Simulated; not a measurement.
# BaF6Cr, r2SCAN: a self-consistent calculation at fixed positions

Program: an electronic-structure code (development build), plane waves with its own PAW datasets. The cell matches entry 1525278 of the Crystallography Open Database, at 1.032 times its volume per atom.

## Input

Lengths are in Å, energies in eV and positions fractional. Keys for the starting density, mixing and convergence are left out.

```yaml
crystal:
  lattice:
    - [3.70214586, 2.13743351, 2.40376774]
    - [-3.70214586, 2.13743351, 2.40376774]
    - [0.0, -4.27486702, 2.40376774]
  atoms:
    - { symbol: Ba, position: [0.5, 0.5, 0.5] }
    - { symbol: F, position: [0.26, 0.897, 0.26] }
    - { symbol: F, position: [0.26, 0.26, 0.897] }
    - { symbol: F, position: [0.897, 0.26, 0.26] }
    - { symbol: F, position: [0.74, 0.103, 0.74] }
    - { symbol: F, position: [0.103, 0.74, 0.74] }
    - { symbol: F, position: [0.74, 0.74, 0.103] }
    - { symbol: Cr, position: [0.0, 0.0, 0.0] }
kpoints:
  mp_grid: { grid: [4, 4, 4], shift: [0.0, 0.0, 0.0] }
magnetization:
  spin_polarized: false
scf:
  occupations: { method: cold, width: 0.0176 }
  lower_state_search: "off"
hamiltonian:
  pseudopotentials: { kind: paw }
  xc: r2scan
basis:
  ecutwfc: 500
```

## Result

- Free energy: -14213.5128 eV per cell, -1776.6891 eV per atom (its zero depends on the PAW datasets)
- Energy extrapolated to zero smearing: -14213.5127 eV per cell
- Valence electrons: 66
- k-points at the start of the run: 13
- Spin: not polarised

Electrons near each atom are the smooth valence density's integral over a sphere (radii in Å: Ba 1.40, F 0.96, Cr 1.40). The spheres may overlap, only waves up to 11 Å⁻¹ are summed, and the values aren't ionic charges.

| Atom | Electrons |
|---|---|
| Ba 1 | 7.28 |
| F 2 | 6.73 |
| F 3 | 6.73 |
| F 4 | 6.73 |
| F 5 | 6.73 |
| F 6 | 6.73 |
| F 7 | 6.73 |
| Cr 8 | 14.94 |

Long-wave Fourier components of the smooth valence density, as its integral over the cell times exp(-iG·r), in electrons:

| h k l | d, Å | Re | Im |
|---|---|---|---|
| 0 0 1 | 4.792 | 13.9 | 0.00 |
| 0 1 0 | 4.792 | 13.9 | 0.00 |
| 1 0 0 | 4.792 | 13.9 | 0.00 |
| 0 1 -1 | 3.702 | 11.2 | 0.00 |
| 1 0 -1 | 3.702 | 11.2 | 0.00 |
| 1 -1 0 | 3.702 | 11.2 | 0.00 |
| 1 0 1 | 3.143 | 14.3 | 0.00 |
| 0 1 1 | 3.143 | 14.3 | 0.00 |
| 1 1 0 | 3.143 | 14.3 | 0.00 |
| 1 1 -1 | 2.930 | 15.2 | 0.00 |
| 1 -1 1 | 2.930 | 15.2 | 0.00 |
| 1 -1 -1 | 2.930 | 15.2 | 0.00 |
| 1 1 1 | 2.404 | -19.1 | 0.00 |
| 0 0 2 | 2.396 | -6.43 | 0.00 |

This state isn't known to be the ground state.
